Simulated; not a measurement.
# I2Zn2O8H2, a composed functional: a self-consistent calculation at fixed positions

Program: an electronic-structure code (development build), plane waves with its own PAW datasets. The cell is a known structure type with other elements put in, at an estimated volume, with no exact symmetry. It was generated, and needn't be a real material.

## Input

Lengths are in Å, energies in eV and positions fractional. Keys for the starting density, mixing and convergence are left out.

```yaml
crystal:
  lattice:
    - [4.73575539, 0.05125228, -0.15911118]
    - [2.30629177, -5.7123007, 0.02585206]
    - [0.21751323, 0.11877107, -6.42809007]
  atoms:
    - { symbol: I, position: [0.76006, 0.385929, 0.642594] }
    - { symbol: I, position: [0.156891, 0.600633, 0.151708] }
    - { symbol: Zn, position: [0.491131, 0.00281, 0.888498] }
    - { symbol: Zn, position: [0.468668, 0.000691, 0.394415] }
    - { symbol: O, position: [0.693416, 0.10819, 0.637987] }
    - { symbol: O, position: [0.817205, 0.8843, 0.136677] }
    - { symbol: O, position: [0.03539, 0.305621, 0.442012] }
    - { symbol: O, position: [0.362579, 0.694057, 0.921251] }
    - { symbol: O, position: [0.574882, 0.32317, 0.434101] }
    - { symbol: O, position: [0.883227, 0.690516, 0.925736] }
    - { symbol: O, position: [0.220575, 0.163627, 0.157652] }
    - { symbol: O, position: [0.367512, 0.828115, 0.647385] }
    - { symbol: H, position: [0.045457, 0.320571, 0.138277] }
    - { symbol: H, position: [0.39012, 0.657293, 0.62706] }
kpoints:
  mp_grid: { grid: [4, 3, 3], shift: [0.0, 0.5, 0.0] }
magnetization:
  spin_polarized: false
scf:
  occupations: { method: fermi_dirac, width: 0.045 }
  lower_state_search: "off"
hamiltonian:
  pseudopotentials: { kind: paw }
  xc: { exchange: { pbe: 0.5, rpw86: 0.5 }, correlation: pbe }
total_charge: -2
basis:
  ecutwfc: 420
```

## Result

- Free energy: -26299.5317 eV per cell, -1878.5380 eV per atom (its zero depends on the PAW datasets)
- Energy extrapolated to zero smearing: -26299.5117 eV per cell
- Valence electrons: 110
- k-points at the start of the run: 19
- Spin: not polarised

Electrons near each atom are the smooth valence density's integral over a sphere (radii in Å: I 1.40, Zn 1.40, O 0.95, H 0.66). The spheres may overlap, only waves up to 11 Å⁻¹ are summed, and the values aren't ionic charges.

| Atom | Electrons |
|---|---|
| I 1 | 16.72 |
| I 2 | 15.79 |
| Zn 3 | 11.47 |
| Zn 4 | 11.43 |
| O 5 | 5.83 |
| O 6 | 5.74 |
| O 7 | 5.95 |
| O 8 | 5.71 |
| O 9 | 5.89 |
| O 10 | 5.71 |
| O 11 | 5.83 |
| O 12 | 5.81 |
| H 13 | 0.95 |
| H 14 | 0.99 |

Long-wave Fourier components of the smooth valence density, as its integral over the cell times exp(-iG·r), in electrons:

| h k l | d, Å | Re | Im |
|---|---|---|---|
| 0 0 1 | 6.414 | -1.65 | 0.47 |
| 0 1 0 | 5.734 | 3.86 | -0.64 |
| 1 0 0 | 4.401 | -12.8 | 0.20 |
| 0 1 -1 | 4.353 | -0.85 | 24.5 |
| 1 1 0 | 4.340 | -11.3 | 0.38 |
| 0 1 1 | 4.201 | 1.34 | 25.9 |
| 1 0 1 | 3.765 | -9.18 | -25.6 |
| 1 1 1 | 3.677 | 5.18 | 27.5 |
| 1 1 -1 | 3.518 | -26.0 | 4.07 |
| 1 0 -1 | 3.507 | 26.4 | -1.48 |
| 0 0 2 | 3.207 | 4.85 | -7.97 |
| 1 -1 0 | 3.002 | -34.1 | -1.44 |
| 1 2 0 | 2.944 | -34.5 | -1.73 |
| 0 2 0 | 2.867 | 4.76 | 0.24 |

This state isn't known to be the ground state.
